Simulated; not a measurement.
# B6Th, a composed functional: a self-consistent calculation at fixed positions

Program: an electronic-structure code (development build), plane waves with its own PAW datasets. The cell matches entry 1511649 of the Crystallography Open Database, at 0.990 times its volume per atom.

## Input

Lengths are in Å, energies in eV and positions fractional. Keys for the starting density, mixing and convergence are left out.

```yaml
crystal:
  lattice:
    - [4.079741, 0.0, 0.0]
    - [0.0, 4.079741, 0.0]
    - [0.0, 0.0, 4.079741]
  atoms:
    - { symbol: B, position: [0.197, 0.5, 0.5] }
    - { symbol: B, position: [0.5, 0.197, 0.5] }
    - { symbol: B, position: [0.803, 0.5, 0.5] }
    - { symbol: B, position: [0.5, 0.803, 0.5] }
    - { symbol: B, position: [0.5, 0.5, 0.197] }
    - { symbol: B, position: [0.5, 0.5, 0.803] }
    - { symbol: Th, position: [0.0, 0.0, 0.0] }
kpoints:
  mp_grid: { grid: [5, 5, 5], shift: [0.0, 0.0, 0.0] }
magnetization:
  spin_polarized: false
scf:
  occupations: { method: fermi_dirac }
  lower_state_search: "off"
hamiltonian:
  pseudopotentials: { kind: paw }
  xc: { exchange: b88, correlation: pbe }
basis:
  ecutwfc: 420
```

## Result

- Free energy: -14226.5925 eV per cell, -2032.3704 eV per atom (its zero depends on the PAW datasets)
- Energy extrapolated to zero smearing: -14226.5630 eV per cell
- Valence electrons: 30
- k-points at the start of the run: 10
- Spin: not polarised

Electrons near each atom are the smooth valence density's integral over a sphere (radii in Å: B 1.15, Th 1.40). The spheres may overlap, only waves up to 11 Å⁻¹ are summed, and the values aren't ionic charges.

| Atom | Electrons |
|---|---|
| B 1 | 3.72 |
| B 2 | 3.72 |
| B 3 | 3.72 |
| B 4 | 3.72 |
| B 5 | 3.72 |
| B 6 | 3.72 |
| Th 7 | 8.57 |

Long-wave Fourier components of the smooth valence density, as its integral over the cell times exp(-iG·r), in electrons:

| h k l | d, Å | Re | Im |
|---|---|---|---|
| 0 0 1 | 4.080 | -0.49 | 0.00 |
| 0 1 0 | 4.080 | -0.49 | 0.00 |
| 1 0 0 | 4.080 | -0.49 | 0.00 |
| 0 1 1 | 2.885 | 4.40 | 0.00 |
| 0 1 -1 | 2.885 | 4.40 | 0.00 |
| 1 0 1 | 2.885 | 4.40 | 0.00 |
| 1 0 -1 | 2.885 | 4.40 | 0.00 |
| 1 1 0 | 2.885 | 4.40 | 0.00 |
| 1 -1 0 | 2.885 | 4.40 | 0.00 |
| 1 1 1 | 2.355 | 3.94 | 0.00 |
| 1 1 -1 | 2.355 | 3.94 | 0.00 |
| 1 -1 1 | 2.355 | 3.94 | 0.00 |
| 1 -1 -1 | 2.355 | 3.94 | 0.00 |
| 0 0 2 | 2.040 | 2.68 | 0.00 |

This state isn't known to be the ground state.
